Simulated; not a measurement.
# Be2Se2, PBE: a self-consistent calculation at fixed positions

Program: an electronic-structure code (development build), plane waves with its own PAW datasets. The cell is strained, with displaced atoms. It was generated, and needn't be a real material.

## Input

Lengths are in Å, energies in eV and positions fractional. Keys for the starting density, mixing and convergence are left out.

```yaml
crystal:
  lattice:
    - [-2.46877, 0.034608, 2.463181]
    - [2.466321, 0.01407, 2.460732]
    - [-0.020538, 4.854907, 0.048678]
  atoms:
    - { symbol: Be, position: [0.017676, 0.013905, 0.021073] }
    - { symbol: Be, position: [0.505171, 0.560393, 0.47386] }
    - { symbol: Se, position: [0.991245, 0.463826, 0.221979] }
    - { symbol: Se, position: [0.47929, 0.956331, 0.722143] }
kpoints:
  mp_grid: { grid: [5, 5, 4], shift: [0.0, 0.0, 0.0] }
magnetization:
  spin_polarized: false
scf:
  occupations: { method: fermi_dirac, width: 0.0446 }
  lower_state_search: "off"
hamiltonian:
  pseudopotentials: { kind: paw }
  xc: pbe
basis:
  ecutwfc: 420
```

## Result

- Free energy: -11124.8750 eV per cell, -2781.2187 eV per atom (its zero depends on the PAW datasets)
- Energy extrapolated to zero smearing: -11124.8750 eV per cell
- Valence electrons: 36
- k-points at the start of the run: 51
- Spin: not polarised

Electrons near each atom are the smooth valence density's integral over a sphere (radii in Å: Be 1.31, Se 1.40). The spheres may overlap, only waves up to 11 Å⁻¹ are summed, and the values aren't ionic charges.

| Atom | Electrons |
|---|---|
| Be 1 | 2.79 |
| Be 2 | 2.83 |
| Se 3 | 15.53 |
| Se 4 | 15.41 |

Long-wave Fourier components of the smooth valence density, as its integral over the cell times exp(-iG·r), in electrons:

| h k l | d, Å | Re | Im |
|---|---|---|---|
| 0 0 1 | 4.854 | 0.00 | -0.28 |
| 1 0 0 | 3.487 | 0.08 | -0.96 |
| 0 1 0 | 3.484 | -0.10 | 0.78 |
| 1 0 1 | 2.859 | 6.67 | -20.5 |
| 0 1 1 | 2.841 | -7.77 | 19.0 |
| 0 1 -1 | 2.819 | 2.54 | -21.2 |
| 1 0 -1 | 2.805 | 2.75 | 20.8 |
| 1 -1 0 | 2.467 | -18.1 | 3.11 |
| 1 1 0 | 2.462 | -17.2 | -6.60 |
| 0 0 2 | 2.427 | -17.0 | -6.46 |
| 1 1 1 | 2.213 | 0.92 | 0.53 |
| 1 -1 1 | 2.207 | 0.25 | -0.12 |
| 1 -1 -1 | 2.192 | -0.21 | 0.04 |
| 1 1 -1 | 2.178 | -1.01 | -0.10 |

This state isn't known to be the ground state.
